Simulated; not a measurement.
# Th2As4, a composed functional: a self-consistent calculation at fixed positions

Program: an electronic-structure code (development build), plane waves with its own PAW datasets. The cell is a known structure type with other elements put in, at an estimated volume. It was generated, and needn't be a real material.

## Input

Lengths are in Å, energies in eV and positions fractional. Keys for the starting density, mixing and convergence are left out.

```yaml
crystal:
  lattice:
    - [4.051248, 0.0, 0.0]
    - [0.0, 4.051248, 0.0]
    - [0.0, 0.0, 8.388041]
  atoms:
    - { symbol: Th, position: [0.0, 0.5, 0.281] }
    - { symbol: Th, position: [0.5, 0.0, 0.719] }
    - { symbol: As, position: [0.0, 0.0, 0.0] }
    - { symbol: As, position: [0.5, 0.5, 0.0] }
    - { symbol: As, position: [0.0, 0.5, 0.639] }
    - { symbol: As, position: [0.5, 0.0, 0.361] }
kpoints:
  mp_grid: { grid: [5, 5, 2], shift: [0.5, 0.5, 0.5] }
magnetization:
  spin_polarized: false
scf:
  occupations: { method: fermi_dirac }
  lower_state_search: "off"
hamiltonian:
  pseudopotentials: { kind: paw }
  xc: { exchange: { b88: 0.7, rpw86: 0.3 }, correlation: pbesol }
basis:
  ecutwfc: 420
```

## Result

- Free energy: -46156.3786 eV per cell, -7692.7298 eV per atom (its zero depends on the PAW datasets)
- Energy extrapolated to zero smearing: -46156.3419 eV per cell
- Valence electrons: 84
- k-points at the start of the run: 6
- Spin: not polarised

Electrons near each atom are the smooth valence density's integral over a sphere (radii in Å: Th 1.40, As 1.40). The spheres may overlap, only waves up to 11 Å⁻¹ are summed, and the values aren't ionic charges.

| Atom | Electrons |
|---|---|
| Th 1 | 8.61 |
| Th 2 | 8.61 |
| As 3 | 14.06 |
| As 4 | 14.06 |
| As 5 | 14.33 |
| As 6 | 14.33 |

Long-wave Fourier components of the smooth valence density, as its integral over the cell times exp(-iG·r), in electrons:

| h k l | d, Å | Re | Im |
|---|---|---|---|
| 0 0 1 | 8.388 | 6.09 | 0.00 |
| 0 0 2 | 4.194 | 7.75 | 0.00 |
| 0 1 1 | 3.648 | 0.00 | -6.91 |
| 0 1 -1 | 3.648 | 0.00 | 6.91 |
| 1 0 1 | 3.648 | 0.00 | 6.91 |
| 1 0 -1 | 3.648 | 0.00 | -6.91 |
| 0 1 2 | 2.914 | 0.00 | 16.9 |
| 0 1 -2 | 2.914 | 0.00 | -16.9 |
| 1 0 2 | 2.914 | 0.00 | -16.9 |
| 1 0 -2 | 2.914 | 0.00 | 16.9 |
| 1 1 0 | 2.865 | -6.95 | 0.00 |
| 1 -1 0 | 2.865 | -6.95 | 0.00 |
| 0 0 3 | 2.796 | 39.3 | 0.00 |
| 1 1 1 | 2.711 | 32.0 | 0.00 |

This state isn't known to be the ground state.
